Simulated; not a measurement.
# Y2S2, PBEsol: a self-consistent calculation at fixed positions

Program: an electronic-structure code (development build), plane waves with its own PAW datasets. The cell is strained, with displaced atoms. It was generated, and needn't be a real material.

## Input

Lengths are in Å, energies in eV and positions fractional. Keys for the starting density, mixing and convergence are left out.

```yaml
crystal:
  lattice:
    - [-2.838407, -0.120034, 2.860678]
    - [2.721795, 0.084441, 2.744066]
    - [0.204475, 5.504729, -0.035594]
  atoms:
    - { symbol: "Y", position: [0.99621, 0.997913, 0.484996] }
    - { symbol: "Y", position: [0.490349, 0.511455, 0.059016] }
    - { symbol: S, position: [0.060061, 0.009176, 0.99479] }
    - { symbol: S, position: [0.474214, 0.530074, 0.492903] }
kpoints:
  mp_grid: { grid: [5, 5, 4], shift: [0.5, 0.0, 0.5] }
magnetization:
  spin_polarized: false
scf:
  occupations: { method: fermi_dirac }
  lower_state_search: "off"
hamiltonian:
  pseudopotentials: { kind: paw }
  xc: pbesol
basis:
  ecutwfc: 420
```

## Result

- Free energy: -9367.5649 eV per cell, -2341.8912 eV per atom (its zero depends on the PAW datasets)
- Energy extrapolated to zero smearing: -9367.5282 eV per cell
- Valence electrons: 34
- k-points at the start of the run: 50
- Spin: not polarised

Electrons near each atom are the smooth valence density's integral over a sphere (radii in Å: Y 1.40, S 1.32). The spheres may overlap, only waves up to 11 Å⁻¹ are summed, and the values aren't ionic charges.

| Atom | Electrons |
|---|---|
| Y 1 | 8.98 |
| Y 2 | 9.11 |
| S 3 | 5.48 |
| S 4 | 5.55 |

Long-wave Fourier components of the smooth valence density, as its integral over the cell times exp(-iG·r), in electrons:

| h k l | d, Å | Re | Im |
|---|---|---|---|
| 0 0 1 | 5.493 | -0.53 | -3.97 |
| 1 0 0 | 4.024 | -0.23 | -2.35 |
| 0 1 0 | 3.862 | 0.06 | 1.08 |
| 1 0 -1 | 3.345 | -5.28 | -3.00 |
| 0 1 1 | 3.227 | -4.86 | 1.35 |
| 1 0 1 | 3.156 | -5.29 | 0.66 |
| 0 1 -1 | 3.096 | -5.13 | -2.11 |
| 1 1 0 | 2.800 | 14.1 | -0.91 |
| 1 -1 0 | 2.773 | 13.8 | 0.76 |
| 0 0 2 | 2.747 | 12.5 | -1.95 |
| 1 -1 -1 | 2.552 | -0.55 | 1.24 |
| 1 1 -1 | 2.506 | -0.45 | 1.08 |
| 1 1 1 | 2.484 | -0.41 | -2.84 |
| 1 -1 1 | 2.405 | -0.03 | -2.46 |

This state isn't known to be the ground state.
